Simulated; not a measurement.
# PuCl6Cs2, PBEsol with on-site exact exchange: a self-consistent calculation at fixed positions

Program: an electronic-structure code (development build), plane waves with its own PAW datasets. The cell is a known structure type with other elements put in, at an estimated volume. It was generated, and needn't be a real material.

## Input

Lengths are in Å, energies in eV and positions fractional. Keys for the starting density, mixing and convergence are left out.

```yaml
crystal:
  lattice:
    - [7.63010121, 0.0, 0.0]
    - [-3.8150501, 6.60786373, 0.0]
    - [0.0, 0.0, 6.05076786]
  atoms:
    - { symbol: Pu, position: [0.0, 0.0, 0.0] }
    - { symbol: Cl, position: [0.178, 0.822, 0.256] }
    - { symbol: Cl, position: [0.178, 0.356, 0.256] }
    - { symbol: Cl, position: [0.644, 0.822, 0.256] }
    - { symbol: Cl, position: [0.822, 0.178, 0.744] }
    - { symbol: Cl, position: [0.356, 0.178, 0.744] }
    - { symbol: Cl, position: [0.822, 0.644, 0.744] }
    - { symbol: Cs, position: [0.3333, 0.6667, 0.75] }
    - { symbol: Cs, position: [0.6667, 0.3333, 0.25] }
kpoints:
  mp_grid: { grid: [3, 3, 3], shift: [0.0, 0.0, 0.5] }
magnetization:
  spin_polarized: true
scf:
  occupations: { method: fermi_dirac, width: 0.016 }
hamiltonian:
  pseudopotentials: { kind: paw }
  xc: pbesol
  hubbard:
    projectors: all-electron-ortho-atomic
    sites: [{ species: Pu, l: f, exx: { coeff: 0.11 } }]
basis:
  ecutwfc: 420
```

## Result

- Free energy: -32428.7336 eV per cell, -3603.1926 eV per atom (its zero depends on the PAW datasets)
- Energy extrapolated to zero smearing: -32428.7336 eV per cell
- Valence electrons: 76
- k-points at the start of the run: 14 (the crystal's symmetry wasn't imposed)
- Spin: collinear
- Total spin moment of the cell: about 4.0 μB

Electrons near each atom are the smooth valence density's integral over a sphere (radii in Å: Pu 1.40, Cl 1.28, Cs 1.40). The spheres may overlap, only waves up to 11 Å⁻¹ are summed, and the values aren't ionic charges. The spin moments are the program's own, from other spheres that don't overlap.

| Atom | Electrons | Spin moment, μB |
|---|---|---|
| Pu 1 | 12.89 | 4.19 |
| Cl 2 | 6.14 | -0.07 |
| Cl 3 | 6.14 | -0.07 |
| Cl 4 | 6.14 | -0.07 |
| Cl 5 | 6.14 | -0.07 |
| Cl 6 | 6.14 | -0.07 |
| Cl 7 | 6.14 | -0.07 |
| Cs 8 | 6.67 | 0.00 |
| Cs 9 | 6.67 | 0.00 |

Eigenvalues of the Hubbard occupation matrices (spin up; spin down):

- Pu 1 5f: 0.21 0.21 0.21 1.00 1.00 1.00 1.00; 0.00 0.02 0.02 0.02 0.07 0.07 0.07

Long-wave Fourier components of the smooth valence density, as the integral over the cell of the density times exp(-iG·r), in electrons:

| h k l | d, Å | Re | Im |
|---|---|---|---|
| 0 1 0 | 6.608 | 9.31 | 0.00 |
| 1 0 0 | 6.608 | 9.31 | 0.00 |
| 1 -1 0 | 6.608 | 9.30 | 0.00 |
| 0 0 1 | 6.051 | 11.2 | 0.00 |
| 0 1 1 | 4.463 | 11.9 | 0.00 |
| 0 1 -1 | 4.463 | 9.03 | 0.00 |
| 1 0 1 | 4.463 | 9.03 | 0.00 |
| 1 0 -1 | 4.463 | 11.9 | 0.00 |
| 1 -1 1 | 4.463 | 11.9 | 0.00 |
| 1 -1 -1 | 4.463 | 9.03 | 0.00 |
| 1 1 0 | 3.815 | 9.31 | 0.00 |
| 1 -2 0 | 3.815 | 9.31 | 0.00 |
| 2 -1 0 | 3.815 | 9.31 | 0.00 |
| 0 2 0 | 3.304 | -7.15 | 0.00 |

This state isn't known to be the ground state. An open f shell has many self-consistent states, and a run often ends in a higher one.
